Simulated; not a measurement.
# Pd2Ga4Tm2, PBE: a self-consistent calculation at fixed positions

Program: an electronic-structure code (development build), plane waves with its own PAW datasets. The cell is strained, with displaced atoms. It was generated, and needn't be a real material.

## Input

Lengths are in Å, energies in eV and positions fractional. Keys for the starting density, mixing and convergence are left out.

```yaml
crystal:
  lattice:
    - [4.402426, -0.005162, -0.001931]
    - [2.207129, -5.051851, 0.002633]
    - [0.002916, 0.004742, -6.641371]
  atoms:
    - { symbol: Pd, position: [0.788525, 0.39631, 0.751189] }
    - { symbol: Pd, position: [0.226212, 0.588787, 0.241723] }
    - { symbol: Ga, position: [0.36583, 0.254645, 0.940197] }
    - { symbol: Ga, position: [0.609414, 0.742365, 0.432677] }
    - { symbol: Ga, position: [0.621243, 0.740171, 0.062249] }
    - { symbol: Ga, position: [0.38167, 0.241285, 0.560501] }
    - { symbol: Tm, position: [0.090966, 0.823076, 0.752785] }
    - { symbol: Tm, position: [0.914606, 0.172338, 0.249391] }
kpoints:
  mp_grid: { grid: [5, 4, 3], shift: [0.0, 0.5, 0.5] }
magnetization:
  spin_polarized: false
scf:
  occupations: { method: fermi_dirac }
  lower_state_search: "off"
hamiltonian:
  pseudopotentials: { kind: paw }
  xc: pbe
basis:
  ecutwfc: 420
```

## Result

- Free energy: -54906.1916 eV per cell, -6863.2739 eV per atom (its zero depends on the PAW datasets)
- Energy extrapolated to zero smearing: -54905.7805 eV per cell
- Valence electrons: 134
- k-points at the start of the run: 30
- Spin: not polarised

Electrons near each atom are the smooth valence density's integral over a sphere (radii in Å: Pd 1.40, Ga 1.40, Tm 1.40). The spheres may overlap, only waves up to 11 Å⁻¹ are summed, and the values aren't ionic charges.

| Atom | Electrons |
|---|---|
| Pd 1 | 17.43 |
| Pd 2 | 17.47 |
| Ga 3 | 12.18 |
| Ga 4 | 12.20 |
| Ga 5 | 12.21 |
| Ga 6 | 12.16 |
| Tm 7 | 20.89 |
| Tm 8 | 20.89 |

Long-wave Fourier components of the smooth valence density, as its integral over the cell times exp(-iG·r), in electrons:

| h k l | d, Å | Re | Im |
|---|---|---|---|
| 0 0 1 | 6.641 | 1.59 | -0.62 |
| 0 1 0 | 5.049 | -8.24 | -0.94 |
| 1 1 0 | 4.039 | 14.3 | -2.01 |
| 1 0 0 | 4.032 | 6.10 | -1.83 |
| 0 1 -1 | 4.022 | -0.98 | -0.17 |
| 0 1 1 | 4.017 | -1.98 | 1.46 |
| 1 1 1 | 3.451 | -4.95 | 0.46 |
| 1 1 -1 | 3.451 | 4.96 | 1.14 |
| 1 0 1 | 3.449 | 4.25 | 0.84 |
| 1 0 -1 | 3.445 | -1.43 | -2.37 |
| 0 0 2 | 3.321 | -31.3 | -0.30 |
| 0 1 -2 | 2.776 | 3.97 | -0.62 |
| 0 1 2 | 2.773 | 3.34 | 0.53 |
| 1 2 0 | 2.677 | 5.52 | 1.73 |

This state isn't known to be the ground state.
